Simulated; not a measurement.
# InAg2Ce, PBE: a self-consistent calculation at fixed positions

Program: an electronic-structure code (development build), plane waves with its own PAW datasets. The cell is a slab in vacuum. It was generated, and needn't be a real material.

## Input

Lengths are in Å, energies in eV and positions fractional. Keys for the starting density, mixing and convergence are left out.

```yaml
crystal:
  lattice:
    - [5.102826, 0.0, 0.0]
    - [2.66935, -4.437196, 0.0]
    - [0.0, 0.0, 15.256354]
  atoms:
    - { symbol: In, position: [0.592555, 0.635402, 0.104195] }
    - { symbol: Ag, position: [0.288166, 0.28409, 0.037064] }
    - { symbol: Ag, position: [0.897486, 0.97092, 0.172992] }
    - { symbol: Ce, position: [0.24531, 0.280375, 0.238966] }
kpoints:
  mp_grid: { grid: [4, 4, 1], shift: [0.0, 0.0, 0.0] }
magnetization:
  spin_polarized: false
scf:
  occupations: { method: fermi_dirac }
  lower_state_search: "off"
hamiltonian:
  pseudopotentials: { kind: paw }
  xc: pbe
basis:
  ecutwfc: 420
```

## Result

- Free energy: -27352.7035 eV per cell, -6838.1759 eV per atom (its zero depends on the PAW datasets)
- Energy extrapolated to zero smearing: -27352.4727 eV per cell
- Valence electrons: 63
- k-points at the start of the run: 10
- Spin: not polarised

Electrons near each atom are the smooth valence density's integral over a sphere (radii in Å: In 1.40, Ag 1.40, Ce 1.40). The spheres may overlap, only waves up to 11 Å⁻¹ are summed, and the values aren't ionic charges.

| Atom | Electrons |
|---|---|
| In 1 | 11.33 |
| Ag 2 | 17.91 |
| Ag 3 | 18.02 |
| Ce 4 | 9.27 |

Long-wave Fourier components of the smooth valence density, as its integral over the cell times exp(-iG·r), in electrons:

| h k l | d, Å | Re | Im |
|---|---|---|---|
| 0 0 1 | 15.256 | 37.8 | -40.0 |
| 0 0 2 | 7.628 | -1.22 | -35.5 |
| 0 0 3 | 5.085 | -9.66 | -10.0 |
| 1 1 0 | 4.474 | -9.24 | 9.79 |
| 0 1 0 | 4.437 | 4.24 | -12.1 |
| 1 0 0 | 4.373 | 0.86 | -7.48 |
| 1 1 1 | 4.293 | -1.18 | 4.42 |
| 1 1 -1 | 4.293 | -15.0 | 4.21 |
| 0 1 1 | 4.261 | -4.74 | -15.5 |
| 0 1 -1 | 4.261 | 2.20 | -0.65 |
| 1 0 1 | 4.203 | -3.13 | -11.9 |
| 1 0 -1 | 4.203 | -5.13 | -1.21 |
| 1 1 2 | 3.859 | -7.61 | -6.12 |
| 1 1 -2 | 3.859 | -14.1 | -1.33 |

This state isn't known to be the ground state.
